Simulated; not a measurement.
# HoFeO2, revPBE: a self-consistent calculation at fixed positions

Program: an electronic-structure code (development build), plane waves with its own PAW datasets. The cell is a known structure type with other elements put in, then strained and with its atoms displaced. It was generated, and needn't be a real material.

## Input

Lengths are in Å, energies in eV and positions fractional. Keys for the starting density, mixing and convergence are left out.

```yaml
crystal:
  lattice:
    - [3.778622, 0.003587, -0.008083]
    - [0.003587, 3.775323, -0.00929]
    - [-0.007038, -0.008088, 3.330063]
  atoms:
    - { symbol: Ho, position: [0.508255, 0.499712, 0.503495] }
    - { symbol: Fe, position: [0.015051, 0.006999, 0.992351] }
    - { symbol: O, position: [0.499634, 0.005241, 0.000364] }
    - { symbol: O, position: [0.003431, 0.495989, 0.997092] }
kpoints:
  mp_grid: { grid: [5, 5, 5], shift: [0.0, 0.0, 0.5] }
magnetization:
  spin_polarized: false
scf:
  occupations: { method: fermi_dirac, width: 0.0105 }
  lower_state_search: "off"
hamiltonian:
  pseudopotentials: { kind: paw }
  xc: revpbe
basis:
  ecutwfc: 420
```

## Result

- Free energy: -16948.6413 eV per cell, -4237.1603 eV per atom (its zero depends on the PAW datasets)
- Energy extrapolated to zero smearing: -16948.6362 eV per cell
- Valence electrons: 49
- k-points at the start of the run: 63
- Spin: not polarised

Electrons near each atom are the smooth valence density's integral over a sphere (radii in Å: Ho 1.40, Fe 1.40, O 0.95). The spheres may overlap, only waves up to 11 Å⁻¹ are summed, and the values aren't ionic charges.

| Atom | Electrons |
|---|---|
| Ho 1 | 19.01 |
| Fe 2 | 16.69 |
| O 3 | 5.74 |
| O 4 | 5.74 |

Long-wave Fourier components of the smooth valence density, as its integral over the cell times exp(-iG·r), in electrons:

| h k l | d, Å | Re | Im |
|---|---|---|---|
| 1 0 0 | 3.779 | -2.81 | -0.52 |
| 0 1 0 | 3.775 | -2.79 | -0.88 |
| 0 0 1 | 3.330 | 6.87 | 0.98 |
| 1 1 0 | 2.673 | 14.9 | -2.01 |
| 1 -1 0 | 2.668 | 15.0 | -1.17 |
| 1 0 -1 | 2.504 | 21.8 | -1.97 |
| 0 1 -1 | 2.503 | 21.9 | -0.80 |
| 1 0 1 | 2.493 | 21.8 | -1.35 |
| 0 1 1 | 2.491 | 21.9 | -0.50 |
| 1 1 -1 | 2.091 | -7.74 | -1.23 |
| 1 -1 1 | 2.083 | -7.51 | 0.71 |
| 1 -1 -1 | 2.082 | -7.57 | -0.47 |
| 1 1 1 | 2.078 | -7.53 | -0.06 |
| 2 0 0 | 1.889 | 22.1 | -2.52 |

This state isn't known to be the ground state.
